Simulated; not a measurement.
# As4Sr4Y4, r2SCAN: a self-consistent calculation at fixed positions

Program: an electronic-structure code (development build), plane waves with its own PAW datasets. The cell is a known structure type with other elements put in, at an estimated volume. It was generated, and needn't be a real material.

## Input

Lengths are in Å, energies in eV and positions fractional. Keys for the starting density, mixing and convergence are left out.

```yaml
crystal:
  lattice:
    - [8.178306, 0.0, 0.0]
    - [0.0, 4.830311, 0.0]
    - [0.0, 0.0, 8.600281]
  atoms:
    - { symbol: As, position: [0.27496, 0.25, 0.40622] }
    - { symbol: As, position: [0.22504, 0.75, 0.90622] }
    - { symbol: As, position: [0.77496, 0.25, 0.09378] }
    - { symbol: As, position: [0.72504, 0.75, 0.59378] }
    - { symbol: Sr, position: [0.00642, 0.25, 0.70636] }
    - { symbol: Sr, position: [0.49358, 0.75, 0.20636] }
    - { symbol: Sr, position: [0.50642, 0.25, 0.79364] }
    - { symbol: Sr, position: [0.99358, 0.75, 0.29364] }
    - { symbol: "Y", position: [0.157, 0.25, 0.074] }
    - { symbol: "Y", position: [0.343, 0.75, 0.574] }
    - { symbol: "Y", position: [0.657, 0.25, 0.426] }
    - { symbol: "Y", position: [0.843, 0.75, 0.926] }
kpoints:
  mp_grid: { grid: [3, 4, 2], shift: [0.5, 0.0, 0.0] }
magnetization:
  spin_polarized: false
scf:
  occupations: { method: fermi_dirac, width: 0.0783 }
  lower_state_search: "off"
hamiltonian:
  pseudopotentials: { kind: paw }
  xc: r2scan
basis:
  ecutwfc: 500
```

## Result

- Free energy: -49126.8111 eV per cell, -4093.9009 eV per atom (its zero depends on the PAW datasets)
- Energy extrapolated to zero smearing: -49126.6436 eV per cell
- Valence electrons: 144
- k-points at the start of the run: 12
- Spin: not polarised

Electrons near each atom are the smooth valence density's integral over a sphere (radii in Å: As 1.40, Sr 1.40, Y 1.40). The spheres may overlap, only waves up to 11 Å⁻¹ are summed, and the values aren't ionic charges.

| Atom | Electrons |
|---|---|
| As 1 | 14.14 |
| As 2 | 14.14 |
| As 3 | 14.14 |
| As 4 | 14.14 |
| Sr 5 | 8.08 |
| Sr 6 | 8.08 |
| Sr 7 | 8.08 |
| Sr 8 | 8.08 |
| Y 9 | 8.95 |
| Y 10 | 8.95 |
| Y 11 | 8.95 |
| Y 12 | 8.95 |

Long-wave Fourier components of the smooth valence density, as its integral over the cell times exp(-iG·r), in electrons:

| h k l | d, Å | Re | Im |
|---|---|---|---|
| 1 0 1 | 5.926 | 15.8 | 0.00 |
| 1 0 -1 | 5.926 | 15.8 | 0.00 |
| 0 0 2 | 4.300 | 14.5 | 0.00 |
| 0 1 1 | 4.212 | -15.5 | 0.00 |
| 0 1 -1 | 4.212 | 15.5 | 0.00 |
| 2 0 0 | 4.089 | -31.5 | 0.00 |
| 1 0 2 | 3.806 | 24.3 | 0.00 |
| 1 0 -2 | 3.806 | -24.3 | 0.00 |
| 1 1 1 | 3.744 | 18.6 | 0.00 |
| 1 1 -1 | 3.744 | 18.6 | 0.00 |
| 1 -1 1 | 3.744 | -18.6 | 0.00 |
| 1 -1 -1 | 3.744 | -18.6 | 0.00 |
| 2 0 1 | 3.693 | -0.88 | 0.00 |
| 2 0 -1 | 3.693 | 0.88 | 0.00 |

This state isn't known to be the ground state.
